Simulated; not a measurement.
# Rb3O10Nb3, PBE: a self-consistent calculation at fixed positions

Program: an electronic-structure code (development build), plane waves with its own PAW datasets. The cell is a known structure type with other elements put in, then strained and with its atoms displaced. It was generated, and needn't be a real material.

## Input

Lengths are in Å, energies in eV and positions fractional. Keys for the starting density, mixing and convergence are left out.

```yaml
crystal:
  lattice:
    - [3.976836, -0.002056, -0.001241]
    - [-0.002056, 3.98526, -0.007737]
    - [-0.00486, -0.030312, 15.557492]
  atoms:
    - { symbol: Rb, position: [0.518751, 0.509619, 0.500928] }
    - { symbol: O, position: [0.015045, 0.000194, 0.405135] }
    - { symbol: O, position: [0.00742, 0.963566, 0.594696] }
    - { symbol: O, position: [0.012991, 0.488309, 0.269937] }
    - { symbol: O, position: [0.508888, 0.003117, 0.26824] }
    - { symbol: O, position: [0.007893, 0.469329, 0.721933] }
    - { symbol: O, position: [0.498202, 0.022667, 0.735833] }
    - { symbol: Rb, position: [0.493654, 0.490351, 0.141764] }
    - { symbol: Rb, position: [0.505637, 0.47732, 0.855974] }
    - { symbol: Nb, position: [0.023728, 0.010082, 0.293703] }
    - { symbol: Nb, position: [0.967659, 0.980702, 0.714722] }
    - { symbol: O, position: [0.002269, 0.028696, 0.121262] }
    - { symbol: O, position: [0.996465, 0.979951, 0.881084] }
    - { symbol: O, position: [0.995476, 0.515764, 0.996399] }
    - { symbol: O, position: [0.502785, 0.986202, 0.002947] }
    - { symbol: Nb, position: [0.98444, 0.031236, 0.998747] }
kpoints:
  mp_grid: { grid: [5, 5, 2], shift: [0.0, 0.5, 0.0] }
magnetization:
  spin_polarized: false
scf:
  occupations: { method: fermi_dirac }
  lower_state_search: "off"
hamiltonian:
  pseudopotentials: { kind: paw }
  xc: pbe
basis:
  ecutwfc: 420
```

## Result

- Free energy: -29142.6851 eV per cell, -1821.4178 eV per atom (its zero depends on the PAW datasets)
- Energy extrapolated to zero smearing: -29142.5291 eV per cell
- Valence electrons: 126
- k-points at the start of the run: 26
- Spin: not polarised

Electrons near each atom are the smooth valence density's integral over a sphere (radii in Å: Rb 1.40, O 0.95, Nb 1.40). The spheres may overlap, only waves up to 11 Å⁻¹ are summed, and the values aren't ionic charges.

| Atom | Electrons |
|---|---|
| Rb 1 | 7.44 |
| O 2 | 5.74 |
| O 3 | 5.59 |
| O 4 | 5.69 |
| O 5 | 5.68 |
| O 6 | 5.70 |
| O 7 | 5.72 |
| Rb 8 | 7.57 |
| Rb 9 | 7.58 |
| Nb 10 | 12.21 |
| Nb 11 | 11.93 |
| O 12 | 5.61 |
| O 13 | 5.69 |
| O 14 | 5.71 |
| O 15 | 5.71 |
| Nb 16 | 12.45 |

Long-wave Fourier components of the smooth valence density, as its integral over the cell times exp(-iG·r), in electrons:

| h k l | d, Å | Re | Im |
|---|---|---|---|
| 0 0 1 | 15.557 | 16.3 | 0.31 |
| 0 0 2 | 7.779 | -10.2 | 0.83 |
| 0 0 3 | 5.186 | 19.0 | -0.46 |
| 0 1 0 | 3.985 | 28.9 | -2.36 |
| 1 0 0 | 3.977 | 28.9 | 1.02 |
| 0 0 4 | 3.889 | 23.1 | -0.35 |
| 0 1 -1 | 3.864 | 3.73 | -2.49 |
| 0 1 1 | 3.857 | 0.47 | -2.77 |
| 1 0 -1 | 3.853 | 4.49 | 0.97 |
| 1 0 1 | 3.852 | -2.03 | 1.18 |
| 0 1 -2 | 3.553 | -5.00 | 0.49 |
| 1 0 -2 | 3.542 | -4.64 | 0.65 |
| 0 1 2 | 3.541 | -4.40 | 3.46 |
| 1 0 2 | 3.540 | -2.88 | 1.94 |

This state isn't known to be the ground state.
